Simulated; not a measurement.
# Nb, PBE: a self-consistent calculation at fixed positions

Program: an electronic-structure code (development build), plane waves with its own PAW datasets. The system is an isolated atom, molecule or cluster in a periodic box.

## Input

Lengths are in Å, energies in eV and positions fractional. Keys for the starting density, mixing and convergence are left out.

```yaml
crystal:
  lattice:
    - [8.513984, 0.0, 0.0]
    - [0.0, 6.381061, 0.0]
    - [0.0, 0.0, 7.586082]
  atoms:
    - { symbol: Nb, position: [0.225814, 0.930065, 0.044563] }
kpoints:
  mp_grid: { grid: [1, 1, 1], shift: [0.0, 0.0, 0.0] }
magnetization:
  spin_polarized: false
scf:
  occupations: { method: fermi_dirac }
  lower_state_search: "off"
hamiltonian:
  pseudopotentials: { kind: paw }
  xc: pbe
basis:
  ecutwfc: 420
```

## Result

- Free energy: -4543.6175 eV per cell, -4543.6175 eV per atom (its zero depends on the PAW datasets)
- Energy extrapolated to zero smearing: -4543.2796 eV per cell
- Valence electrons: 13
- k-points at the start of the run: 1
- Spin: not polarised

Electrons near each atom are the smooth valence density's integral over a sphere (radii in Å: Nb 1.40). The spheres may overlap, only waves up to 11 Å⁻¹ are summed, and the values aren't ionic charges.

| Atom | Electrons |
|---|---|
| Nb 1 | 10.79 |

Long-wave Fourier components of the smooth valence density, as its integral over the cell times exp(-iG·r), in electrons:

| h k l | d, Å | Re | Im |
|---|---|---|---|
| 1 0 0 | 8.514 | 1.77 | -11.5 |
| 0 0 1 | 7.586 | 10.9 | -3.14 |
| 0 1 0 | 6.381 | 9.68 | 4.55 |
| 1 0 1 | 5.664 | -1.32 | -10.3 |
| 1 0 -1 | 5.664 | 4.33 | -9.39 |
| 1 1 0 | 5.106 | 5.47 | -8.15 |
| 1 -1 0 | 5.106 | -2.78 | -9.41 |
| 0 1 1 | 4.883 | 9.47 | 1.52 |
| 0 1 -1 | 4.883 | 7.21 | 6.32 |
| 2 0 0 | 4.257 | -8.59 | -2.69 |
| 1 1 1 | 4.236 | 2.72 | -8.44 |
| 1 1 -1 | 4.236 | 6.79 | -5.71 |
| 1 -1 1 | 4.236 | -4.77 | -7.47 |
| 1 -1 -1 | 4.236 | -0.07 | -8.86 |

This state isn't known to be the ground state.
